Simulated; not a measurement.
# NaF11Ta2Pd, PBE: a self-consistent calculation at fixed positions

Program: an electronic-structure code (development build), plane waves with its own PAW datasets. The cell is a known structure type with other elements put in, at an estimated volume. It was generated, and needn't be a real material.

## Input

Lengths are in Å, energies in eV and positions fractional. Keys for the starting density, mixing and convergence are left out.

```yaml
crystal:
  lattice:
    - [5.70186, -1.962183, 4.908692]
    - [-0.793009, 5.656896, 0.0]
    - [-2.161623, -1.962183, 4.908692]
  atoms:
    - { symbol: Na, position: [0.0, 0.0, 0.0] }
    - { symbol: F, position: [0.3479, 0.7396, 0.2608] }
    - { symbol: F, position: [0.6521, 0.2604, 0.7392] }
    - { symbol: F, position: [0.5, 0.5, 0.5] }
    - { symbol: F, position: [0.6985, 0.2033, 0.2204] }
    - { symbol: F, position: [0.3015, 0.7967, 0.7796] }
    - { symbol: Ta, position: [0.2313, 0.4993, 0.5007] }
    - { symbol: Ta, position: [0.7687, 0.5007, 0.4993] }
    - { symbol: Pd, position: [0.5, 0.0, 0.0] }
    - { symbol: F, position: [0.9998, 0.3344, 0.3351] }
    - { symbol: F, position: [0.0002, 0.6656, 0.6649] }
    - { symbol: F, position: [0.3011, 0.2207, 0.2026] }
    - { symbol: F, position: [0.6989, 0.7793, 0.7974] }
    - { symbol: F, position: [0.1098, 0.2662, 0.7336] }
    - { symbol: F, position: [0.8902, 0.7338, 0.2664] }
kpoints:
  mp_grid: { grid: [3, 4, 4], shift: [0.0, 0.0, 0.0] }
magnetization:
  spin_polarized: false
scf:
  occupations: { method: tetrahedron }
  lower_state_search: "off"
hamiltonian:
  pseudopotentials: { kind: paw }
  xc: pbe
basis:
  ecutwfc: 420
```

## Result

- Free energy: -37224.4624 eV per cell, -2481.6308 eV per atom (its zero depends on the PAW datasets)
- Valence electrons: 130
- k-points at the start of the run: 26
- Spin: not polarised

Electrons near each atom are the smooth valence density's integral over a sphere (radii in Å: Na 1.40, F 0.96, Ta 1.40, Pd 1.40). The spheres may overlap, only waves up to 11 Å⁻¹ are summed, and the values aren't ionic charges.

| Atom | Electrons |
|---|---|
| Na 1 | 8.35 |
| F 2 | 6.73 |
| F 3 | 6.73 |
| F 4 | 6.75 |
| F 5 | 6.73 |
| F 6 | 6.73 |
| Ta 7 | 11.49 |
| Ta 8 | 11.49 |
| Pd 9 | 17.29 |
| F 10 | 6.76 |
| F 11 | 6.76 |
| F 12 | 6.72 |
| F 13 | 6.72 |
| F 14 | 6.75 |
| F 15 | 6.75 |

Long-wave Fourier components of the smooth valence density, as its integral over the cell times exp(-iG·r), in electrons:

| h k l | d, Å | Re | Im |
|---|---|---|---|
| 1 0 0 | 6.989 | -4.88 | 0.00 |
| 0 1 0 | 5.253 | -5.25 | 0.00 |
| 0 0 1 | 5.252 | -5.27 | 0.00 |
| 1 -1 0 | 4.909 | -14.0 | 0.00 |
| 1 0 1 | 4.909 | -14.1 | 0.00 |
| 1 -1 1 | 4.520 | -6.71 | 0.00 |
| 0 1 -1 | 4.119 | 56.8 | 0.00 |
| 1 1 0 | 3.728 | -8.56 | 0.00 |
| 1 0 -1 | 3.728 | -8.64 | 0.00 |
| 2 -1 1 | 3.537 | 0.74 | 0.00 |
| 2 0 0 | 3.494 | 2.66 | 0.00 |
| 0 1 1 | 3.409 | 36.9 | 0.00 |
| 2 -1 0 | 3.377 | 39.7 | 0.00 |
| 2 0 1 | 3.377 | 39.5 | 0.00 |

This state isn't known to be the ground state.
